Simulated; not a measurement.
# Ba2Bi2O6, HSE06: a self-consistent calculation at fixed positions

Program: an electronic-structure code (development build), plane waves with its own PAW datasets. The cell matches entry 2100572 of the Crystallography Open Database, at 1.016 times its volume per atom.

## Input

Lengths are in Å, energies in eV and positions fractional. Keys for the starting density, mixing and convergence are left out.

```yaml
crystal:
  lattice:
    - [0.0, 4.410669, 4.410669]
    - [4.410669, 0.0, 4.410669]
    - [4.410669, 4.410669, 0.0]
  atoms:
    - { symbol: Ba, position: [0.25, 0.25, 0.25] }
    - { symbol: Ba, position: [0.75, 0.75, 0.75] }
    - { symbol: Bi, position: [0.0, 0.0, 0.0] }
    - { symbol: Bi, position: [0.5, 0.5, 0.5] }
    - { symbol: O, position: [0.7393, 0.2607, 0.2607] }
    - { symbol: O, position: [0.2607, 0.7393, 0.2607] }
    - { symbol: O, position: [0.2607, 0.7393, 0.7393] }
    - { symbol: O, position: [0.7393, 0.2607, 0.7393] }
    - { symbol: O, position: [0.2607, 0.2607, 0.7393] }
    - { symbol: O, position: [0.7393, 0.7393, 0.2607] }
kpoints:
  mp_grid: { grid: [2, 2, 2], shift: [0, 0, 0] }
magnetization:
  spin_polarized: false
scf:
  occupations: { method: gaussian, width: 0.0266 }
hamiltonian:
  pseudopotentials: { kind: paw }
  xc: hse06
basis:
  ecutwfc: 420
```

## Result

The hybrid ran on the mesh above. Its free energy and density were then corrected to a 4×4×4 mesh, by adding the change that a PBE run showed between the two meshes.

- Free energy: -40114.9088 eV per cell, -4011.4909 eV per atom (its zero depends on the PAW datasets)
- Valence electrons: 86
- k-points at the start of the run: 3
- Spin: not polarised

Electrons near each atom are the smooth valence density's integral over a sphere (radii in Å: Ba 1.40, Bi 1.40, O 0.95). The spheres may overlap, only waves up to 11 Å⁻¹ are summed, and the values aren't ionic charges.

| Atom | Electrons |
|---|---|
| Ba 1 | 7.28 |
| Ba 2 | 7.28 |
| Bi 3 | 12.68 |
| Bi 4 | 13.11 |
| O 5 | 5.67 |
| O 6 | 5.67 |
| O 7 | 5.67 |
| O 8 | 5.67 |
| O 9 | 5.67 |
| O 10 | 5.67 |

Long-wave Fourier components of the smooth valence density, as the integral over the cell of the density times exp(-iG·r), in electrons:

| h k l | d, Å | Re | Im |
|---|---|---|---|
| 0 0 1 | 5.093 | -2.22 | 0.00 |
| 0 1 0 | 5.093 | -2.22 | 0.00 |
| 1 0 0 | 5.093 | -2.22 | 0.00 |
| 1 1 1 | 5.093 | -2.22 | 0.00 |
| 0 1 1 | 4.411 | 20.6 | 0.00 |
| 1 0 1 | 4.411 | 20.6 | 0.00 |
| 1 1 0 | 4.411 | 20.6 | 0.00 |
| 0 1 -1 | 3.119 | 14.3 | 0.00 |
| 1 0 -1 | 3.119 | 14.3 | 0.00 |
| 1 1 2 | 3.119 | 14.3 | 0.00 |
| 1 2 1 | 3.119 | 14.3 | 0.00 |
| 1 -1 0 | 3.119 | 14.3 | 0.00 |
| 2 1 1 | 3.119 | 14.3 | 0.00 |
| 0 1 2 | 2.660 | 0.62 | 0.00 |

This state isn't known to be the ground state.
